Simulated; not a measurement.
# Si2Te4, a composed functional: a self-consistent calculation at fixed positions

Program: an electronic-structure code (development build), plane waves with its own PAW datasets. The cell is a known structure type with other elements put in, at an estimated volume, with no exact symmetry. It was generated, and needn't be a real material.

## Input

Lengths are in Å, energies in eV and positions fractional. Keys for the starting density, mixing and convergence are left out.

```yaml
crystal:
  lattice:
    - [-3.59245061, 3.55314224, 3.04416073]
    - [3.57159667, -3.556938, 3.02413922]
    - [3.57621991, 3.5407073, -3.0486161]
  atoms:
    - { symbol: Si, position: [0.223921, 0.218853, 0.008416] }
    - { symbol: Si, position: [0.732974, 0.785338, 0.021312] }
    - { symbol: Te, position: [0.633492, 0.151102, 0.786482] }
    - { symbol: Te, position: [0.112613, 0.291471, 0.451277] }
    - { symbol: Te, position: [0.365955, 0.889358, 0.204668] }
    - { symbol: Te, position: [0.832737, 0.657814, 0.514989] }
kpoints:
  mp_grid: { grid: [4, 4, 4], shift: [0.5, 0.5, 0.5] }
magnetization:
  spin_polarized: false
scf:
  occupations: { method: fermi_dirac }
  lower_state_search: "off"
hamiltonian:
  pseudopotentials: { kind: paw }
  xc: { exchange: { pbe: 0.28, slater: 0.72 }, correlation: pbe }
basis:
  ecutwfc: 420
```

## Result

- Free energy: -28519.5842 eV per cell, -4753.2640 eV per atom (its zero depends on the PAW datasets)
- Energy extrapolated to zero smearing: -28519.5172 eV per cell
- Valence electrons: 72
- k-points at the start of the run: 32
- Spin: not polarised

Electrons near each atom are the smooth valence density's integral over a sphere (radii in Å: Si 1.40, Te 1.40). The spheres may overlap, only waves up to 11 Å⁻¹ are summed, and the values aren't ionic charges.

| Atom | Electrons |
|---|---|
| Si 1 | 2.88 |
| Si 2 | 2.93 |
| Te 3 | 13.93 |
| Te 4 | 13.99 |
| Te 5 | 13.98 |
| Te 6 | 13.92 |

Long-wave Fourier components of the smooth valence density, as its integral over the cell times exp(-iG·r), in electrons:

| h k l | d, Å | Re | Im |
|---|---|---|---|
| 1 -1 0 | 5.046 | -9.31 | -2.46 |
| 0 0 1 | 5.024 | -13.6 | -2.93 |
| 1 0 -1 | 4.642 | 1.92 | -1.12 |
| 0 1 -1 | 4.614 | 2.00 | 2.85 |
| 0 1 0 | 4.610 | 7.63 | -3.74 |
| 1 0 0 | 4.608 | -0.81 | 2.70 |
| 1 -1 -1 | 3.574 | -15.3 | 1.43 |
| 1 -1 1 | 3.547 | -8.19 | -1.38 |
| 1 1 -1 | 3.034 | 34.6 | 0.95 |
| 2 -1 -1 | 2.835 | -28.0 | -2.51 |
| 1 0 -2 | 2.829 | 21.7 | -1.15 |
| 1 -2 0 | 2.822 | -28.7 | -0.38 |
| 2 -1 0 | 2.821 | 28.0 | 4.60 |
| 1 -2 1 | 2.817 | 26.7 | 1.88 |

This state isn't known to be the ground state.
